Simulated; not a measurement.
# P2CaZn2, r2SCAN: a self-consistent calculation at fixed positions

Program: an electronic-structure code (development build), plane waves with its own PAW datasets. The cell is a known structure type with other elements put in, then strained and with its atoms displaced. It was generated, and needn't be a real material.

## Input

Lengths are in Å, energies in eV and positions fractional. Keys for the starting density, mixing and convergence are left out.

```yaml
crystal:
  lattice:
    - [0.099178, 4.018855, 0.017687]
    - [4.150489, 0.099178, 0.024531]
    - [2.093223, 2.036224, -5.090263]
  atoms:
    - { symbol: P, position: [0.408426, 0.401575, 0.210471] }
    - { symbol: P, position: [0.643395, 0.598033, 0.77995] }
    - { symbol: Ca, position: [0.034258, 0.954135, 0.044241] }
    - { symbol: Zn, position: [0.673605, 0.259779, 0.517889] }
    - { symbol: Zn, position: [0.322778, 0.759217, 0.508377] }
kpoints:
  mp_grid: { grid: [5, 5, 4], shift: [0.5, 0.5, 0.0] }
magnetization:
  spin_polarized: false
scf:
  occupations: { method: fermi_dirac, width: 0.0533 }
  lower_state_search: "off"
hamiltonian:
  pseudopotentials: { kind: paw }
  xc: r2scan
basis:
  ecutwfc: 500
```

## Result

- Free energy: -9992.6839 eV per cell, -1998.5368 eV per atom (its zero depends on the PAW datasets)
- Energy extrapolated to zero smearing: -9992.6783 eV per cell
- Valence electrons: 44
- k-points at the start of the run: 51
- Spin: not polarised

Electrons near each atom are the smooth valence density's integral over a sphere (radii in Å: P 1.39, Ca 1.40, Zn 1.40). The spheres may overlap, only waves up to 11 Å⁻¹ are summed, and the values aren't ionic charges.

| Atom | Electrons |
|---|---|
| P 1 | 4.83 |
| P 2 | 4.83 |
| Ca 3 | 8.53 |
| Zn 4 | 11.57 |
| Zn 5 | 11.55 |

Long-wave Fourier components of the smooth valence density, as its integral over the cell times exp(-iG·r), in electrons:

| h k l | d, Å | Re | Im |
|---|---|---|---|
| 0 0 1 | 5.111 | -11.7 | -0.41 |
| 0 1 0 | 3.858 | 1.94 | 1.93 |
| 0 1 1 | 3.827 | 3.29 | -0.12 |
| 1 0 0 | 3.748 | -5.90 | -0.91 |
| 1 0 1 | 3.727 | 9.50 | -3.13 |
| 1 1 1 | 2.957 | -6.15 | 0.40 |
| 1 -1 0 | 2.817 | -6.88 | -4.10 |
| 0 1 -1 | 2.648 | 4.81 | 2.63 |
| 0 1 2 | 2.618 | 5.10 | -1.00 |
| 1 0 -1 | 2.609 | 13.6 | 0.76 |
| 1 0 2 | 2.587 | -1.68 | -2.56 |
| 1 1 0 | 2.576 | 19.1 | -0.40 |
| 0 0 2 | 2.555 | 16.9 | -5.25 |
| 1 1 2 | 2.543 | 18.4 | -5.25 |

This state isn't known to be the ground state.
